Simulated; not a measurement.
# Tb2Zn4, PBE: a self-consistent calculation at fixed positions

Program: an electronic-structure code (development build), plane waves with its own PAW datasets. The cell is a known structure type with other elements put in, then strained and with its atoms displaced. It was generated, and needn't be a real material.

## Input

Lengths are in Å, energies in eV and positions fractional. Keys for the starting density, mixing and convergence are left out.

```yaml
crystal:
  lattice:
    - [-0.000412, 3.905252, 3.877181]
    - [3.895722, -0.012495, 3.889264]
    - [3.845522, 3.867134, 0.037706]
  atoms:
    - { symbol: Tb, position: [0.963884, 0.030272, 0.025035] }
    - { symbol: Tb, position: [0.267788, 0.271659, 0.222003] }
    - { symbol: Zn, position: [0.588343, 0.639718, 0.615923] }
    - { symbol: Zn, position: [0.128731, 0.607104, 0.636231] }
    - { symbol: Zn, position: [0.660631, 0.647878, 0.119098] }
    - { symbol: Zn, position: [0.59819, 0.153165, 0.631959] }
kpoints:
  mp_grid: { grid: [4, 4, 4], shift: [0.5, 0.0, 0.0] }
magnetization:
  spin_polarized: false
scf:
  occupations: { method: fermi_dirac }
  lower_state_search: "off"
hamiltonian:
  pseudopotentials: { kind: paw }
  xc: pbe
basis:
  ecutwfc: 420
```

## Result

- Free energy: -33155.4978 eV per cell, -5525.9163 eV per atom (its zero depends on the PAW datasets)
- Energy extrapolated to zero smearing: -33154.7342 eV per cell
- Valence electrons: 86
- k-points at the start of the run: 32
- Spin: not polarised

Electrons near each atom are the smooth valence density's integral over a sphere (radii in Å: Tb 1.40, Zn 1.40). The spheres may overlap, only waves up to 11 Å⁻¹ are summed, and the values aren't ionic charges.

| Atom | Electrons |
|---|---|
| Tb 1 | 16.93 |
| Tb 2 | 16.95 |
| Zn 3 | 11.39 |
| Zn 4 | 11.38 |
| Zn 5 | 11.39 |
| Zn 6 | 11.37 |

Long-wave Fourier components of the smooth valence density, as the integral over the cell of the density times exp(-iG·r), in electrons:

| h k l | d, Å | Re | Im |
|---|---|---|---|
| 0 1 0 | 4.504 | -2.08 | -3.64 |
| 1 0 0 | 4.485 | -2.45 | 1.03 |
| 1 1 1 | 4.485 | -2.19 | 2.92 |
| 0 0 1 | 4.427 | 3.64 | -1.96 |
| 1 0 1 | 3.892 | 6.60 | 0.34 |
| 0 1 1 | 3.870 | 2.35 | -5.55 |
| 1 1 0 | 3.864 | -2.52 | 4.61 |
| 1 -1 0 | 2.763 | 20.9 | 4.95 |
| 1 2 1 | 2.752 | 20.2 | -7.16 |
| 2 1 1 | 2.752 | 20.8 | -7.40 |
| 0 1 -1 | 2.733 | 21.0 | -0.90 |
| 1 1 2 | 2.727 | 21.5 | -2.68 |
| 1 0 -1 | 2.717 | 20.2 | 5.71 |
| 2 0 1 | 2.354 | 13.7 | 27.3 |

This state isn't known to be the ground state. Spin polarisation was switched off, and a magnetic state may lie much lower.
